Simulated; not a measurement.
# Zr4S2N4Se, r2SCAN: a self-consistent calculation at fixed positions

Program: an electronic-structure code (development build), plane waves with its own PAW datasets. The cell is a crystal's, with a point defect. It was generated, and needn't be a real material.

## Input

Lengths are in Å, energies in eV and positions fractional. Keys for the starting density, mixing and convergence are left out.

```yaml
crystal:
  lattice:
    - [5.553078, 3.232908, 0.010279]
    - [-1.865505, 3.257986, 0.02722]
    - [1.828721, 3.292653, 6.753861]
  atoms:
    - { symbol: Zr, position: [0.197355, 0.867239, 0.261484] }
    - { symbol: Zr, position: [0.667852, 0.384645, 0.288687] }
    - { symbol: Zr, position: [0.316171, 0.625038, 0.721207] }
    - { symbol: Zr, position: [0.780962, 0.127965, 0.732437] }
    - { symbol: S, position: [0.002652, 0.988733, 0.990193] }
    - { symbol: S, position: [0.510452, 0.548468, 0.988927] }
    - { symbol: "N", position: [0.018181, 0.693419, 0.630877] }
    - { symbol: "N", position: [0.515135, 0.161062, 0.635891] }
    - { symbol: "N", position: [0.486516, 0.823985, 0.36523] }
    - { symbol: "N", position: [0.981063, 0.32208, 0.366327] }
    - { symbol: Se, position: [0.211389, 0.416376, 0.055366] }
kpoints:
  mp_grid: { grid: [3, 5, 3], shift: [0.0, 0.5, 0.5] }
magnetization:
  spin_polarized: false
scf:
  occupations: { method: fermi_dirac }
  lower_state_search: "off"
hamiltonian:
  pseudopotentials: { kind: paw }
  xc: r2scan
total_charge: 1
basis:
  ecutwfc: 500
```

## Result

- Free energy: -25627.6059 eV per cell, -2329.7824 eV per atom (its zero depends on the PAW datasets)
- Energy extrapolated to zero smearing: -25627.5541 eV per cell
- Valence electrons: 95
- k-points at the start of the run: 23
- Spin: not polarised

Electrons near each atom are the smooth valence density's integral over a sphere (radii in Å: Zr 1.40, S 1.32, N 1.02, Se 1.40). The spheres may overlap, only waves up to 11 Å⁻¹ are summed, and the values aren't ionic charges.

| Atom | Electrons |
|---|---|
| Zr 1 | 10.35 |
| Zr 2 | 9.96 |
| Zr 3 | 10.18 |
| Zr 4 | 9.91 |
| S 5 | 5.53 |
| S 6 | 6.29 |
| N 7 | 4.73 |
| N 8 | 4.93 |
| N 9 | 4.90 |
| N 10 | 4.82 |
| Se 11 | 16.79 |

Long-wave Fourier components of the smooth valence density, as its integral over the cell times exp(-iG·r), in electrons:

| h k l | d, Å | Re | Im |
|---|---|---|---|
| 0 0 1 | 6.735 | 5.12 | -4.21 |
| 1 0 1 | 5.806 | -1.62 | -15.2 |
| 1 0 0 | 5.792 | -0.11 | -13.6 |
| 1 0 2 | 3.686 | -5.71 | -11.0 |
| 1 0 -1 | 3.675 | 8.94 | -10.2 |
| 0 1 1 | 3.630 | -10.2 | -0.04 |
| 0 1 0 | 3.603 | -9.96 | -3.83 |
| 0 0 2 | 3.367 | -11.5 | -6.38 |
| 1 1 1 | 3.251 | -19.6 | 9.24 |
| 1 -1 0 | 3.231 | -9.11 | 10.7 |
| 2 0 1 | 3.213 | -26.5 | -2.94 |
| 1 1 2 | 2.944 | 0.54 | 9.96 |
| 1 -1 -1 | 2.926 | 22.0 | 12.4 |
| 1 1 0 | 2.912 | 13.2 | 7.98 |

This state isn't known to be the ground state.
